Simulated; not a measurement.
# Mn2Nd2Sr2, PBE: a self-consistent calculation at fixed positions

Program: an electronic-structure code (development build), plane waves with its own PAW datasets. The cell is a known structure type with other elements put in, then strained and with its atoms displaced. It was generated, and needn't be a real material.

## Input

Lengths are in Å, energies in eV and positions fractional. Keys for the starting density, mixing and convergence are left out.

```yaml
crystal:
  lattice:
    - [4.775698, 0.011888, 0.011313]
    - [0.011888, 4.686078, -0.068155]
    - [0.018801, -0.113272, 8.163453]
  atoms:
    - { symbol: Mn, position: [0.007115, 0.997557, 0.006045] }
    - { symbol: Mn, position: [0.494164, 0.491766, 0.004759] }
    - { symbol: Nd, position: [0.002243, 0.487512, 0.666681] }
    - { symbol: Nd, position: [0.491507, 0.972296, 0.32356] }
    - { symbol: Sr, position: [0.983572, 0.523687, 0.21444] }
    - { symbol: Sr, position: [0.496606, 0.999397, 0.805687] }
kpoints:
  mp_grid: { grid: [4, 4, 3], shift: [0.0, 0.0, 0.0] }
magnetization:
  spin_polarized: false
scf:
  occupations: { method: fermi_dirac }
  lower_state_search: "off"
hamiltonian:
  pseudopotentials: { kind: paw }
  xc: pbe
basis:
  ecutwfc: 420
```

## Result

- Free energy: -29537.7467 eV per cell, -4922.9578 eV per atom (its zero depends on the PAW datasets)
- Energy extrapolated to zero smearing: -29536.8586 eV per cell
- Valence electrons: 78
- k-points at the start of the run: 26
- Spin: not polarised

Electrons near each atom are the smooth valence density's integral over a sphere (radii in Å: Mn 1.40, Nd 1.40, Sr 1.40). The spheres may overlap, only waves up to 11 Å⁻¹ are summed, and the values aren't ionic charges.

| Atom | Electrons |
|---|---|
| Mn 1 | 14.14 |
| Mn 2 | 14.15 |
| Nd 3 | 11.46 |
| Nd 4 | 11.48 |
| Sr 5 | 8.25 |
| Sr 6 | 8.26 |

Long-wave Fourier components of the smooth valence density, as its integral over the cell times exp(-iG·r), in electrons:

| h k l | d, Å | Re | Im |
|---|---|---|---|
| 0 0 1 | 8.161 | 21.8 | -1.65 |
| 1 0 0 | 4.776 | -0.04 | -1.15 |
| 0 1 0 | 4.685 | -0.02 | 1.54 |
| 1 0 1 | 4.130 | -0.87 | 3.06 |
| 0 1 -1 | 4.114 | -1.56 | 3.20 |
| 1 0 -1 | 4.113 | -1.67 | -4.30 |
| 0 0 2 | 4.080 | 4.03 | -0.93 |
| 0 1 1 | 4.014 | 4.11 | -4.26 |
| 1 1 0 | 3.353 | -2.77 | -1.39 |
| 1 -1 0 | 3.336 | -2.63 | -0.63 |
| 0 1 -2 | 3.121 | 1.08 | -17.7 |
| 1 1 -1 | 3.120 | 25.4 | 2.03 |
| 1 -1 1 | 3.114 | 23.9 | -2.30 |
| 1 0 2 | 3.110 | 0.48 | -17.6 |

This state isn't known to be the ground state.
